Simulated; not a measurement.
# Ag3BO3, a composed functional: a self-consistent calculation at fixed positions

Program: an electronic-structure code (development build), plane waves with its own PAW datasets. The cell is strained, with displaced atoms. It was generated, and needn't be a real material.

## Input

Lengths are in Å, energies in eV and positions fractional. Keys for the starting density, mixing and convergence are left out.

```yaml
crystal:
  lattice:
    - [4.911535, 2.828454, 1.108551]
    - [-4.910601, 2.825723, 1.111364]
    - [-0.001898, -5.656451, 1.115707]
  atoms:
    - { symbol: Ag, position: [0.53074, 0.522332, 0.01501] }
    - { symbol: Ag, position: [0.983681, 0.494626, 0.491976] }
    - { symbol: Ag, position: [0.489934, 0.986868, 0.481758] }
    - { symbol: B, position: [0.996188, 0.997755, 0.993134] }
    - { symbol: O, position: [0.851842, 0.143592, 0.993713] }
    - { symbol: O, position: [0.004271, 0.865356, 0.145186] }
    - { symbol: O, position: [0.145057, 0.008977, 0.874095] }
kpoints:
  mp_grid: { grid: [4, 4, 4], shift: [0, 0, 0] }
magnetization:
  spin_polarized: false
scf:
  occupations: { method: gaussian, width: 0.0236 }
hamiltonian:
  pseudopotentials: { kind: paw }
  xc: { preset: r2scan0, exx: 0.329 }
basis:
  ecutwfc: 500
```

## Result

The hybrid ran on the mesh above. Its free energy and density were then corrected to a 6×6×6 mesh, by adding the change that an r2SCAN run showed between the two meshes.

- Free energy: -24669.0174 eV per cell, -3524.1453 eV per atom (its zero depends on the PAW datasets)
- Valence electrons: 78
- k-points at the start of the run: 36
- Spin: not polarised

Electrons near each atom are the smooth valence density's integral over a sphere (radii in Å: Ag 1.40, B 1.15, O 0.95). The spheres may overlap, only waves up to 11 Å⁻¹ are summed, and the values aren't ionic charges.

| Atom | Electrons |
|---|---|
| Ag 1 | 18.15 |
| Ag 2 | 18.09 |
| Ag 3 | 18.13 |
| B 4 | 5.34 |
| O 5 | 5.88 |
| O 6 | 5.93 |
| O 7 | 5.96 |

Long-wave Fourier components of the smooth valence density, as its integral over the cell times exp(-iG·r), in electrons:

| h k l | d, Å | Re | Im |
|---|---|---|---|
| 1 -1 0 | 4.911 | -8.36 | -4.65 |
| 1 0 -1 | 4.902 | -7.78 | 2.95 |
| 0 1 -1 | 4.900 | -8.19 | -2.22 |
| 0 0 1 | 3.106 | -1.01 | -3.50 |
| 0 1 0 | 3.105 | -1.09 | 2.02 |
| 1 0 0 | 3.104 | -1.33 | 2.96 |
| 2 -1 -1 | 2.834 | -14.4 | 3.56 |
| 1 -2 1 | 2.833 | -14.6 | -1.36 |
| 1 1 -2 | 2.828 | -14.3 | -1.80 |
| 1 -1 -1 | 2.626 | 38.0 | -0.81 |
| 1 -1 1 | 2.624 | 37.0 | 0.46 |
| 1 1 -1 | 2.620 | 37.5 | -1.46 |
| 2 -2 0 | 2.455 | 28.3 | -9.69 |
| 2 0 -2 | 2.451 | 27.3 | 6.44 |

This state isn't known to be the ground state.
